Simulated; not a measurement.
# SC2H4F2, a composed functional: a self-consistent calculation at fixed positions

Program: an electronic-structure code (development build), plane waves with its own PAW datasets. The system is an isolated atom, molecule or cluster in a periodic box.

## Input

Lengths are in Å, energies in eV and positions fractional. Keys for the starting density, mixing and convergence are left out.

```yaml
crystal:
  lattice:
    - [11.332717, 0.0, 0.0]
    - [0.0, 11.905732, 0.0]
    - [0.0, 0.0, 12.519585]
  atoms:
    - { symbol: S, position: [0.559811032, 0.463798556, 0.358533983] }
    - { symbol: C, position: [0.525535691, 0.544078029, 0.471231965] }
    - { symbol: C, position: [0.478478406, 0.471463389, 0.55534301] }
    - { symbol: H, position: [0.483745878, 0.377019821, 0.3724571] }
    - { symbol: F, position: [0.445171384, 0.622980179, 0.445466975] }
    - { symbol: H, position: [0.603916978, 0.589532091, 0.500918611] }
    - { symbol: F, position: [0.446349767, 0.534005459, 0.641466017] }
    - { symbol: H, position: [0.396083022, 0.423605251, 0.529015884] }
    - { symbol: H, position: [0.540081039, 0.406554282, 0.582224568] }
kpoints:
  mp_grid: { grid: [1, 1, 1], shift: [0.0, 0.0, 0.0] }
magnetization:
  spin_polarized: false
scf:
  occupations: { method: fermi_dirac, width: 0.0469 }
  lower_state_search: "off"
hamiltonian:
  pseudopotentials: { kind: paw }
  xc: { exchange: pbe, correlation: pbe }
basis:
  ecutwfc: 420
```

## Result

- Free energy: -3083.1742 eV per cell, -342.5749 eV per atom (its zero depends on the PAW datasets)
- Energy extrapolated to zero smearing: -3083.1742 eV per cell
- Valence electrons: 32
- k-points at the start of the run: 1
- Spin: not polarised

Electrons near each atom are the smooth valence density's integral over a sphere (radii in Å: S 1.32, C 1.06, H 0.66, F 0.96). The spheres may overlap, only waves up to 11 Å⁻¹ are summed, and the values aren't ionic charges.

| Atom | Electrons |
|---|---|
| S 1 | 5.74 |
| C 2 | 5.04 |
| C 3 | 4.99 |
| H 4 | 0.75 |
| F 5 | 6.86 |
| H 6 | 0.87 |
| F 7 | 6.84 |
| H 8 | 0.83 |
| H 9 | 0.88 |

Long-wave Fourier components of the smooth valence density, as the integral over the cell of the density times exp(-iG·r), in electrons:

| h k l | d, Å | Re | Im |
|---|---|---|---|
| 0 0 1 | 12.520 | -25.2 | -0.82 |
| 0 1 0 | 11.906 | -27.9 | 4.36 |
| 1 0 0 | 11.333 | -29.2 | -2.36 |
| 0 1 1 | 8.627 | 21.5 | -4.28 |
| 0 1 -1 | 8.627 | 21.9 | -4.14 |
| 1 0 1 | 8.402 | 25.8 | 2.65 |
| 1 0 -1 | 8.402 | 20.3 | 1.57 |
| 1 1 0 | 8.209 | 27.3 | -2.29 |
| 1 -1 0 | 8.209 | 23.5 | 5.84 |
| 1 1 1 | 6.865 | -24.0 | 2.15 |
| 1 1 -1 | 6.865 | -18.6 | 2.56 |
| 1 -1 1 | 6.865 | -21.3 | -4.71 |
| 1 -1 -1 | 6.865 | -15.4 | -6.20 |
| 0 0 2 | 6.260 | 10.6 | 1.38 |

This state isn't known to be the ground state.
